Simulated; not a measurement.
# K2RuO2Cr4, PBE: a self-consistent calculation at fixed positions

Program: an electronic-structure code (development build), plane waves with its own PAW datasets. The cell is disordered. It was generated, and needn't be a real material.

## Input

Lengths are in Å, energies in eV and positions fractional. Keys for the starting density, mixing and convergence are left out.

```yaml
crystal:
  lattice:
    - [5.338236, 0.766114, -0.72402]
    - [0.035869, 5.580762, 0.833072]
    - [0.279624, -0.199082, 5.282854]
  atoms:
    - { symbol: K, position: [0.631677, 0.036519, 0.79231] }
    - { symbol: K, position: [0.541673, 0.706775, 0.340512] }
    - { symbol: Ru, position: [0.865358, 0.387729, 0.067957] }
    - { symbol: O, position: [0.114478, 0.635999, 0.175814] }
    - { symbol: O, position: [0.895825, 0.007929, 0.238907] }
    - { symbol: Cr, position: [0.153396, 0.965489, 0.962607] }
    - { symbol: Cr, position: [0.113121, 0.182601, 0.496642] }
    - { symbol: Cr, position: [0.3439, 0.317362, 0.118341] }
    - { symbol: Cr, position: [0.16499, 0.597219, 0.701792] }
kpoints:
  mp_grid: { grid: [4, 3, 4], shift: [0.0, 0.5, 0.5] }
magnetization:
  spin_polarized: false
scf:
  occupations: { method: fermi_dirac }
  lower_state_search: "off"
hamiltonian:
  pseudopotentials: { kind: paw }
  xc: pbe
basis:
  ecutwfc: 420
```

## Result

- Free energy: -23587.9200 eV per cell, -2620.8800 eV per atom (its zero depends on the PAW datasets)
- Energy extrapolated to zero smearing: -23587.6668 eV per cell
- Valence electrons: 102
- k-points at the start of the run: 24
- Spin: not polarised

Electrons near each atom are the smooth valence density's integral over a sphere (radii in Å: K 1.40, Ru 1.40, O 0.95, Cr 1.40). The spheres may overlap, only waves up to 11 Å⁻¹ are summed, and the values aren't ionic charges.

| Atom | Electrons |
|---|---|
| K 1 | 8.03 |
| K 2 | 8.00 |
| Ru 3 | 14.99 |
| O 4 | 5.55 |
| O 5 | 5.52 |
| Cr 6 | 13.38 |
| Cr 7 | 13.18 |
| Cr 8 | 13.33 |
| Cr 9 | 12.95 |

Long-wave Fourier components of the smooth valence density, as its integral over the cell times exp(-iG·r), in electrons:

| h k l | d, Å | Re | Im |
|---|---|---|---|
| 0 1 0 | 5.556 | -1.37 | -12.4 |
| 1 0 0 | 5.370 | 21.1 | -21.4 |
| 0 0 1 | 5.234 | 18.0 | -8.98 |
| 1 1 0 | 4.155 | 0.83 | -2.71 |
| 0 1 1 | 4.067 | -8.72 | -0.11 |
| 1 0 -1 | 3.954 | -2.65 | 0.52 |
| 1 -1 0 | 3.622 | 0.36 | 6.57 |
| 0 1 -1 | 3.596 | 5.23 | -10.7 |
| 1 0 1 | 3.571 | 7.90 | 2.32 |
| 1 1 1 | 3.276 | -3.84 | 2.89 |
| 1 1 -1 | 3.234 | 14.0 | 3.36 |
| 1 -1 -1 | 3.210 | -9.09 | -2.15 |
| 1 -1 1 | 2.791 | -7.80 | -31.1 |
| 0 2 0 | 2.778 | 4.59 | -4.52 |

This state isn't known to be the ground state.
